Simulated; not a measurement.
# Ba2WNiO6, PBE +U: a self-consistent calculation at fixed positions

Program: an electronic-structure code (development build), plane waves with its own PAW datasets. The cell is strained, with displaced atoms. It was generated, and needn't be a real material.

## Input

Lengths are in Å, energies in eV and positions fractional. Keys for the starting density, mixing and convergence are left out.

```yaml
crystal:
  lattice:
    - [-0.053714, 4.045048, 4.03556]
    - [4.027948, -0.014402, 3.996248]
    - [4.060234, 4.038022, -0.046688]
  atoms:
    - { symbol: Ba, position: [0.243138, 0.254956, 0.244812] }
    - { symbol: Ba, position: [0.73374, 0.761826, 0.746717] }
    - { symbol: W, position: [0.998887, 0.00897, 0.003168], spin: 1.0 }
    - { symbol: Ni, position: [0.489741, 0.503073, 0.506562], spin: -2.0 }
    - { symbol: O, position: [0.755856, 0.235096, 0.251274] }
    - { symbol: O, position: [0.227294, 0.731131, 0.265841] }
    - { symbol: O, position: [0.240948, 0.747529, 0.780102] }
    - { symbol: O, position: [0.765679, 0.248874, 0.745384] }
    - { symbol: O, position: [0.23951, 0.247934, 0.741571] }
    - { symbol: O, position: [0.720507, 0.760758, 0.255179] }
kpoints:
  mp_grid: { grid: [4, 4, 4], shift: [0.0, 0.5, 0.0] }
magnetization:
  spin_polarized: true
scf:
  occupations: { method: fermi_dirac }
  lower_state_search: "off"
hamiltonian:
  pseudopotentials: { kind: paw }
  xc: pbe
  hubbard:
    projectors: all-electron-ortho-atomic
    sites:
      - { species: Ni, l: d, u: 6.61, j: 0.76 }
      - { species: W, l: d, u: 3.95, j: 0.49 }
basis:
  ecutwfc: 420
```

## Result

- Free energy: -31530.9271 eV per cell, -3153.0927 eV per atom (its zero depends on the PAW datasets)
- Energy extrapolated to zero smearing: -31530.9271 eV per cell
- Valence electrons: 88
- k-points at the start of the run: 32
- Spin: collinear
- Total spin moment of the cell: about -2.0 μB

Electrons near each atom are the smooth valence density's integral over a sphere (radii in Å: Ba 1.40, W 1.40, Ni 1.38, O 0.95). The spheres may overlap, only waves up to 11 Å⁻¹ are summed, and the values aren't ionic charges. The spin moments are the program's own, from other spheres that don't overlap.

| Atom | Electrons | Spin moment, μB |
|---|---|---|
| Ba 1 | 7.42 | 0.00 |
| Ba 2 | 7.42 | 0.00 |
| W 3 | 12.94 | -0.03 |
| Ni 4 | 17.60 | -1.71 |
| O 5 | 5.73 | -0.03 |
| O 6 | 5.71 | -0.03 |
| O 7 | 5.72 | -0.03 |
| O 8 | 5.71 | -0.03 |
| O 9 | 5.73 | -0.02 |
| O 10 | 5.68 | -0.03 |

Long-wave Fourier components of the smooth valence density, as its integral over the cell times exp(-iG·r), in electrons:

| h k l | d, Å | Re | Im |
|---|---|---|---|
| 1 0 0 | 4.718 | -4.64 | -0.97 |
| 0 0 1 | 4.707 | -5.58 | 0.33 |
| 0 1 0 | 4.658 | -5.00 | -0.23 |
| 1 1 1 | 4.636 | -3.16 | -0.60 |
| 0 1 1 | 4.070 | 24.0 | -0.77 |
| 1 0 1 | 4.049 | 23.9 | -0.20 |
| 1 1 0 | 4.039 | 23.7 | 0.52 |
| 1 0 -1 | 2.898 | 17.6 | 0.39 |
| 1 -1 0 | 2.878 | 17.2 | 4.42 |
| 1 1 2 | 2.863 | 17.4 | 1.43 |
| 0 1 -1 | 2.862 | 17.3 | 0.34 |
| 2 1 1 | 2.857 | 17.7 | -1.65 |
| 1 2 1 | 2.837 | 17.0 | -1.01 |
| 1 -1 -1 | 2.469 | -7.73 | -1.25 |

This state isn't known to be the ground state.
